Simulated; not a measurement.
# K4Ag2Tl2, r2SCAN: a self-consistent calculation at fixed positions

Program: an electronic-structure code (development build), plane waves with its own PAW datasets. The cell is a known structure type with other elements put in, then strained and with its atoms displaced. It was generated, and needn't be a real material.

## Input

Lengths are in Å, energies in eV and positions fractional. Keys for the starting density, mixing and convergence are left out.

```yaml
crystal:
  lattice:
    - [5.257265, 4.212438, 0.043759]
    - [5.266233, -4.223783, -0.043357]
    - [-0.000242, -0.066217, -6.329095]
  atoms:
    - { symbol: K, position: [0.63845, 0.031496, 0.754994] }
    - { symbol: K, position: [0.271669, 0.067638, 0.270076] }
    - { symbol: K, position: [0.96275, 0.704353, 0.190412] }
    - { symbol: K, position: [0.985663, 0.370268, 0.752096] }
    - { symbol: Ag, position: [0.508224, 0.456264, 0.983481] }
    - { symbol: Ag, position: [0.50771, 0.492258, 0.493324] }
    - { symbol: Tl, position: [0.263729, 0.722311, 0.728797] }
    - { symbol: Tl, position: [0.765267, 0.242007, 0.219841] }
kpoints:
  mp_grid: { grid: [3, 3, 3], shift: [0.5, 0.0, 0.0] }
magnetization:
  spin_polarized: false
scf:
  occupations: { method: fermi_dirac }
  lower_state_search: "off"
hamiltonian:
  pseudopotentials: { kind: paw }
  xc: r2scan
basis:
  ecutwfc: 500
```

## Result

- Free energy: -44294.1444 eV per cell, -5536.7680 eV per atom (its zero depends on the PAW datasets)
- Energy extrapolated to zero smearing: -44294.0452 eV per cell
- Valence electrons: 100
- k-points at the start of the run: 14
- Spin: not polarised

Electrons near each atom are the smooth valence density's integral over a sphere (radii in Å: K 1.40, Ag 1.40, Tl 1.40). The spheres may overlap, only waves up to 11 Å⁻¹ are summed, and the values aren't ionic charges.

| Atom | Electrons |
|---|---|
| K 1 | 7.85 |
| K 2 | 7.83 |
| K 3 | 7.83 |
| K 4 | 7.85 |
| Ag 5 | 18.18 |
| Ag 6 | 18.11 |
| Tl 7 | 11.42 |
| Tl 8 | 11.45 |

Long-wave Fourier components of the smooth valence density, as its integral over the cell times exp(-iG·r), in electrons:

| h k l | d, Å | Re | Im |
|---|---|---|---|
| 0 1 0 | 6.588 | -28.4 | -8.65 |
| 1 0 0 | 6.575 | -25.5 | 2.48 |
| 0 0 1 | 6.328 | 2.69 | 1.73 |
| 1 1 0 | 5.262 | 38.5 | 4.88 |
| 0 1 1 | 4.601 | -9.63 | -9.44 |
| 1 0 -1 | 4.597 | -5.49 | 10.2 |
| 0 1 -1 | 4.527 | 8.87 | 1.29 |
| 1 0 1 | 4.523 | 11.0 | -0.81 |
| 1 -1 0 | 4.217 | 3.41 | -6.94 |
| 1 1 -1 | 4.046 | 1.52 | 5.57 |
| 1 1 1 | 4.046 | -3.09 | 6.17 |
| 1 -1 -1 | 3.544 | 16.7 | 4.78 |
| 1 -1 1 | 3.476 | -19.9 | -13.5 |
| 0 2 0 | 3.294 | 13.9 | 1.33 |

This state isn't known to be the ground state.
